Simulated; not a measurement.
# MoF6, r2SCAN: a self-consistent calculation at fixed positions

Program: an electronic-structure code (development build), plane waves with its own PAW datasets. The system is an isolated atom, molecule or cluster in a periodic box.

## Input

Lengths are in Å, energies in eV and positions fractional. Keys for the starting density, mixing and convergence are left out.

```yaml
crystal:
  lattice:
    - [14.637164, 0.0, 0.0]
    - [0.0, 14.637164, 0.0]
    - [0.0, 0.0, 14.637164]
  atoms:
    - { symbol: Mo, position: [0.5, 0.5, 0.5] }
    - { symbol: F, position: [0.634149606, 0.5, 0.5] }
    - { symbol: F, position: [0.5, 0.634149606, 0.5] }
    - { symbol: F, position: [0.365850394, 0.5, 0.5] }
    - { symbol: F, position: [0.5, 0.365850394, 0.5] }
    - { symbol: F, position: [0.5, 0.5, 0.634149606] }
    - { symbol: F, position: [0.5, 0.5, 0.365850394] }
kpoints:
  mp_grid: { grid: [1, 1, 1], shift: [0.0, 0.0, 0.0] }
magnetization:
  spin_polarized: false
scf:
  occupations: { method: fermi_dirac }
  lower_state_search: "off"
hamiltonian:
  pseudopotentials: { kind: paw }
  xc: r2scan
basis:
  ecutwfc: 500
```

## Result

- Free energy: -9825.7312 eV per cell, -1403.6759 eV per atom (its zero depends on the PAW datasets)
- Energy extrapolated to zero smearing: -9825.7312 eV per cell
- Valence electrons: 56
- k-points at the start of the run: 1
- Spin: not polarised

Electrons near each atom are the smooth valence density's integral over a sphere (radii in Å: Mo 1.40, F 0.96). The spheres may overlap, only waves up to 11 Å⁻¹ are summed, and the values aren't ionic charges.

| Atom | Electrons |
|---|---|
| Mo 1 | 12.76 |
| F 2 | 6.63 |
| F 3 | 6.63 |
| F 4 | 6.63 |
| F 5 | 6.63 |
| F 6 | 6.63 |
| F 7 | 6.63 |

Long-wave Fourier components of the smooth valence density, as its integral over the cell times exp(-iG·r), in electrons:

| h k l | d, Å | Re | Im |
|---|---|---|---|
| 0 0 1 | 14.637 | -50.3 | 0.00 |
| 0 1 0 | 14.637 | -50.3 | 0.00 |
| 1 0 0 | 14.637 | -50.3 | 0.00 |
| 0 1 1 | 10.350 | 44.9 | 0.00 |
| 0 1 -1 | 10.350 | 44.9 | 0.00 |
| 1 0 1 | 10.350 | 44.9 | 0.00 |
| 1 0 -1 | 10.350 | 44.9 | 0.00 |
| 1 1 0 | 10.350 | 44.9 | 0.00 |
| 1 -1 0 | 10.350 | 44.9 | 0.00 |
| 1 1 1 | 8.451 | -39.5 | 0.00 |
| 1 1 -1 | 8.451 | -39.5 | 0.00 |
| 1 -1 1 | 8.451 | -39.5 | 0.00 |
| 1 -1 -1 | 8.451 | -39.5 | 0.00 |
| 0 0 2 | 7.319 | 37.3 | 0.00 |

This state isn't known to be the ground state.
